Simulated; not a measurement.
# V4O6, PBE: a self-consistent calculation at fixed positions

Program: an electronic-structure code (development build), plane waves with its own PAW datasets. The cell matches entry 1011066 of the Crystallography Open Database, at 1.000 times its volume per atom.

## Input

Lengths are in Å, energies in eV and positions fractional. Keys for the starting density, mixing and convergence are left out.

```yaml
crystal:
  lattice:
    - [5.46, 0.0, 0.0]
    - [3.22317, 4.40713, 0.0]
    - [3.22317, 1.63591, 4.09226]
  atoms:
    - { symbol: V, position: [0.1, 0.1, 0.1] }
    - { symbol: V, position: [0.4, 0.4, 0.4] }
    - { symbol: V, position: [0.9, 0.9, 0.9] }
    - { symbol: V, position: [0.6, 0.6, 0.6] }
    - { symbol: O, position: [0.7, 0.8, 0.25] }
    - { symbol: O, position: [0.25, 0.7, 0.8] }
    - { symbol: O, position: [0.8, 0.25, 0.7] }
    - { symbol: O, position: [0.3, 0.2, 0.75] }
    - { symbol: O, position: [0.75, 0.3, 0.2] }
    - { symbol: O, position: [0.2, 0.75, 0.3] }
kpoints:
  mp_grid: { grid: [5, 5, 5], shift: [0.0, 0.0, 0.0] }
magnetization:
  spin_polarized: false
scf:
  occupations: { method: cold, width: 0.0247 }
  lower_state_search: "off"
hamiltonian:
  pseudopotentials: { kind: paw }
  xc: pbe
basis:
  ecutwfc: 420
```

## Result

- Free energy: -15027.4308 eV per cell, -1502.7431 eV per atom (its zero depends on the PAW datasets)
- Energy extrapolated to zero smearing: -15027.4308 eV per cell
- Valence electrons: 88
- k-points at the start of the run: 19
- Spin: not polarised

Electrons near each atom are the smooth valence density's integral over a sphere (radii in Å: V 1.40, O 0.95). The spheres may overlap, only waves up to 11 Å⁻¹ are summed, and the values aren't ionic charges.

| Atom | Electrons |
|---|---|
| V 1 | 17.76 |
| V 2 | 17.76 |
| V 3 | 17.76 |
| V 4 | 17.76 |
| O 5 | 6.58 |
| O 6 | 6.58 |
| O 7 | 6.58 |
| O 8 | 6.58 |
| O 9 | 6.58 |
| O 10 | 6.58 |

Long-wave Fourier components of the smooth valence density, as its integral over the cell times exp(-iG·r), in electrons:

| h k l | d, Å | Re | Im |
|---|---|---|---|
| 0 1 1 | 3.649 | 20.7 | 0.00 |
| 1 0 1 | 3.649 | 20.7 | 0.00 |
| 1 1 0 | 3.649 | 20.7 | 0.00 |
| 1 1 2 | 2.705 | -32.6 | 0.00 |
| 1 2 1 | 2.705 | -32.6 | 0.00 |
| 2 1 1 | 2.705 | -32.6 | 0.00 |
| 0 1 -1 | 2.471 | 20.7 | 0.00 |
| 1 0 -1 | 2.471 | 20.7 | 0.00 |
| 1 -1 0 | 2.471 | 20.7 | 0.00 |
| 2 2 2 | 2.328 | -44.1 | 0.00 |
| 0 1 2 | 2.183 | -8.36 | 0.00 |
| 0 2 1 | 2.183 | 8.36 | 0.00 |
| 1 0 2 | 2.183 | 8.36 | 0.00 |
| 1 2 0 | 2.183 | -8.36 | 0.00 |

This state isn't known to be the ground state.
